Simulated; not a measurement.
# Cd2Hg2O4, r2SCAN with spin-orbit coupling: a self-consistent calculation at fixed positions

Program: an electronic-structure code (development build), plane waves with its own PAW datasets. The cell is strained, with displaced atoms. It was generated, and needn't be a real material.

## Input

Lengths are in Å, energies in eV and positions fractional. Keys for the starting density, mixing and convergence are left out.

```yaml
crystal:
  lattice:
    - [2.987553, 5.218672, -0.02222]
    - [2.996489, -1.744677, -0.011953]
    - [0.159172, 0.008568, -5.952551]
  atoms:
    - { symbol: Cd, position: [0.011847, 0.008049, 0.006379] }
    - { symbol: Cd, position: [0.514143, 0.495237, 0.006512] }
    - { symbol: Hg, position: [0.241349, 0.780943, 0.515707] }
    - { symbol: Hg, position: [0.755485, 0.246227, 0.495461] }
    - { symbol: O, position: [0.167399, 0.520712, 0.211488] }
    - { symbol: O, position: [0.659965, 0.005185, 0.207937] }
    - { symbol: O, position: [0.339135, 0.003572, 0.78919] }
    - { symbol: O, position: [0.840102, 0.52139, 0.796406] }
kpoints:
  mp_grid: { grid: [3, 5, 3], shift: [0.0, 0.0, 0.0] }
magnetization:
  noncollinear: true
  spin_orbit: true
scf:
  occupations: { method: fermi_dirac }
hamiltonian:
  pseudopotentials: { kind: paw_fr }
  xc: r2scan
basis:
  ecutwfc: 500
```

## Result

- Free energy: -46396.3428 eV per cell, -5799.5429 eV per atom (its zero depends on the PAW datasets)
- Energy extrapolated to zero smearing: -46396.3422 eV per cell
- Valence electrons: 104
- k-points at the start of the run: 23
- Spin: spinor wavefunctions, with every site's spin moment under 0.01 μB

Electrons near each atom are the smooth valence density's integral over a sphere (radii in Å: Cd 1.40, Hg 1.40, O 0.95). The spheres may overlap, only waves up to 11 Å⁻¹ are summed, and the values aren't ionic charges.

| Atom | Electrons |
|---|---|
| Cd 1 | 18.61 |
| Cd 2 | 18.62 |
| Hg 3 | 18.77 |
| Hg 4 | 18.63 |
| O 5 | 5.59 |
| O 6 | 5.63 |
| O 7 | 5.67 |
| O 8 | 5.58 |

Long-wave Fourier components of the smooth valence density, as its integral over the cell times exp(-iG·r), in electrons:

| h k l | d, Å | Re | Im |
|---|---|---|---|
| 1 0 0 | 6.012 | 1.38 | 0.11 |
| 0 0 1 | 5.952 | 6.56 | -0.27 |
| 1 0 1 | 4.269 | 0.54 | 0.67 |
| 1 0 -1 | 4.191 | -3.18 | 0.14 |
| 0 1 0 | 3.466 | 3.06 | -0.42 |
| 0 1 1 | 3.030 | -4.48 | -0.22 |
| 1 -1 0 | 3.013 | -7.10 | -4.91 |
| 2 0 0 | 3.006 | -6.27 | -4.69 |
| 1 1 0 | 2.993 | 42.1 | -3.50 |
| 0 0 2 | 2.976 | 35.6 | -3.64 |
| 0 1 -1 | 2.962 | -1.11 | -0.86 |
| 1 1 1 | 2.708 | 13.8 | -1.95 |
| 2 0 1 | 2.703 | 30.9 | -4.94 |
| 1 -1 -1 | 2.703 | 31.1 | 0.88 |

This state isn't known to be the ground state.
